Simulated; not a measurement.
# Cu5S6, a composed functional: a self-consistent calculation at fixed positions

Program: an electronic-structure code (development build), plane waves with its own PAW datasets. The cell is a crystal's, with a point defect. It was generated, and needn't be a real material.

## Input

Lengths are in Å, energies in eV and positions fractional. Keys for the starting density, mixing and convergence are left out.

```yaml
crystal:
  lattice:
    - [3.77641, -0.020102, -0.007615]
    - [-1.905614, 3.333226, -0.00521]
    - [-0.032907, -0.044995, 16.445541]
  atoms:
    - { symbol: Cu, position: [0.34715, 0.664093, 0.754599] }
    - { symbol: Cu, position: [0.655951, 0.314237, 0.251271] }
    - { symbol: Cu, position: [0.341148, 0.665721, 0.087208] }
    - { symbol: Cu, position: [0.339067, 0.689401, 0.407193] }
    - { symbol: Cu, position: [0.651486, 0.354677, 0.908684] }
    - { symbol: S, position: [0.997555, 0.989677, 0.134509] }
    - { symbol: S, position: [0.008986, 0.013205, 0.629955] }
    - { symbol: S, position: [0.993964, 0.986937, 0.371979] }
    - { symbol: S, position: [0.988808, 0.983334, 0.876524] }
    - { symbol: S, position: [0.977811, 0.983874, 0.000373] }
    - { symbol: S, position: [0.989602, 0.965237, 0.497795] }
kpoints:
  mp_grid: { grid: [6, 5, 2], shift: [0.5, 0.0, 0.0] }
magnetization:
  spin_polarized: false
scf:
  occupations: { method: fermi_dirac }
  lower_state_search: "off"
hamiltonian:
  pseudopotentials: { kind: paw }
  xc: { exchange: rpbe, correlation: vwn5 }
basis:
  ecutwfc: 420
```

## Result

- Free energy: -38842.2778 eV per cell, -3531.1162 eV per atom (its zero depends on the PAW datasets)
- Energy extrapolated to zero smearing: -38842.1924 eV per cell
- Valence electrons: 131
- k-points at the start of the run: 30
- Spin: not polarised

Electrons near each atom are the smooth valence density's integral over a sphere (radii in Å: Cu 1.40, S 1.32). The spheres may overlap, only waves up to 11 Å⁻¹ are summed, and the values aren't ionic charges.

| Atom | Electrons |
|---|---|
| Cu 1 | 17.89 |
| Cu 2 | 17.92 |
| Cu 3 | 18.61 |
| Cu 4 | 18.72 |
| Cu 5 | 18.77 |
| S 6 | 5.54 |
| S 7 | 5.15 |
| S 8 | 5.70 |
| S 9 | 5.78 |
| S 10 | 5.74 |
| S 11 | 5.54 |

Long-wave Fourier components of the smooth valence density, as its integral over the cell times exp(-iG·r), in electrons:

| h k l | d, Å | Re | Im |
|---|---|---|---|
| 0 0 1 | 16.445 | 16.5 | -10.2 |
| 0 0 2 | 8.223 | -3.79 | 18.5 |
| 0 0 3 | 5.482 | -1.79 | -16.7 |
| 0 0 4 | 4.111 | -6.81 | 9.70 |
| 0 1 0 | 3.323 | -18.2 | 15.7 |
| 1 -1 0 | 3.298 | -16.5 | 11.7 |
| 0 0 5 | 3.289 | -12.1 | -5.09 |
| 1 0 0 | 3.268 | -24.2 | -12.2 |
| 0 1 -1 | 3.261 | -4.08 | -10.1 |
| 0 1 1 | 3.254 | -15.1 | -10.1 |
| 1 -1 -1 | 3.234 | 2.99 | -17.7 |
| 1 -1 1 | 3.233 | -7.06 | -1.95 |
| 1 0 -1 | 3.209 | -12.3 | 6.64 |
| 1 0 1 | 3.202 | -3.09 | 13.5 |

This state isn't known to be the ground state.
